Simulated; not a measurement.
# Hf2Te2Ge2, a composed functional: a self-consistent calculation at fixed positions

Program: an electronic-structure code (development build), plane waves with its own PAW datasets. The cell is strained, with displaced atoms. It was generated, and needn't be a real material.

## Input

Lengths are in Å, energies in eV and positions fractional. Keys for the starting density, mixing and convergence are left out.

```yaml
crystal:
  lattice:
    - [3.929043, -2.8e-05, 4.5e-05]
    - [-2.8e-05, 3.929118, -0.000194]
    - [9.9e-05, -0.000426, 8.630432]
  atoms:
    - { symbol: Hf, position: [0.987451, 0.480526, 0.234564] }
    - { symbol: Hf, position: [0.500841, 0.031213, 0.754177] }
    - { symbol: Te, position: [0.060863, 0.5158, 0.617242] }
    - { symbol: Te, position: [0.506907, 0.992711, 0.350127] }
    - { symbol: Ge, position: [0.040031, 0.025441, 0.985173] }
    - { symbol: Ge, position: [0.491855, 0.510244, 0.994136] }
kpoints:
  mp_grid: { grid: [3, 3, 1], shift: [0, 0, 0] }
magnetization:
  spin_polarized: false
scf:
  occupations: { method: fermi_dirac }
hamiltonian:
  pseudopotentials: { kind: paw }
  xc:
    exchange: pbe
    correlation: pbe
    exx: { coeff: 0.202, omega: 0.138 }
basis:
  ecutwfc: 420
```

## Result

The hybrid ran on the mesh above. Its free energy and density were then corrected to a 5×5×2 mesh, by adding the change that a PBE run showed between the two meshes.

- Free energy: -54005.5311 eV per cell, -9000.9218 eV per atom (its zero depends on the PAW datasets)
- Valence electrons: 112
- k-points at the start of the run: 5
- Spin: not polarised

Electrons near each atom are the smooth valence density's integral over a sphere (radii in Å: Hf 1.40, Te 1.40, Ge 1.40). The spheres may overlap, only waves up to 11 Å⁻¹ are summed, and the values aren't ionic charges.

| Atom | Electrons |
|---|---|
| Hf 1 | 23.85 |
| Hf 2 | 23.87 |
| Te 3 | 14.24 |
| Te 4 | 14.27 |
| Ge 5 | 13.08 |
| Ge 6 | 13.07 |

Long-wave Fourier components of the smooth valence density, as its integral over the cell times exp(-iG·r), in electrons:

| h k l | d, Å | Re | Im |
|---|---|---|---|
| 0 0 1 | 8.630 | 9.79 | -0.19 |
| 0 0 2 | 4.315 | -21.1 | -0.49 |
| 0 1 0 | 3.929 | -0.31 | -5.79 |
| 1 0 0 | 3.929 | -1.21 | -5.43 |
| 0 1 -1 | 3.576 | -1.10 | -24.8 |
| 1 0 1 | 3.576 | 4.74 | -22.5 |
| 1 0 -1 | 3.576 | -4.90 | 21.9 |
| 0 1 1 | 3.576 | 1.33 | 20.0 |
| 0 1 -2 | 2.905 | -4.53 | -18.6 |
| 1 0 2 | 2.905 | 0.49 | -25.0 |
| 1 0 -2 | 2.905 | 6.63 | 15.7 |
| 0 1 2 | 2.905 | -3.52 | 27.4 |
| 0 0 3 | 2.877 | 26.0 | 7.39 |
| 1 -1 0 | 2.778 | -31.2 | 1.00 |

This state isn't known to be the ground state.
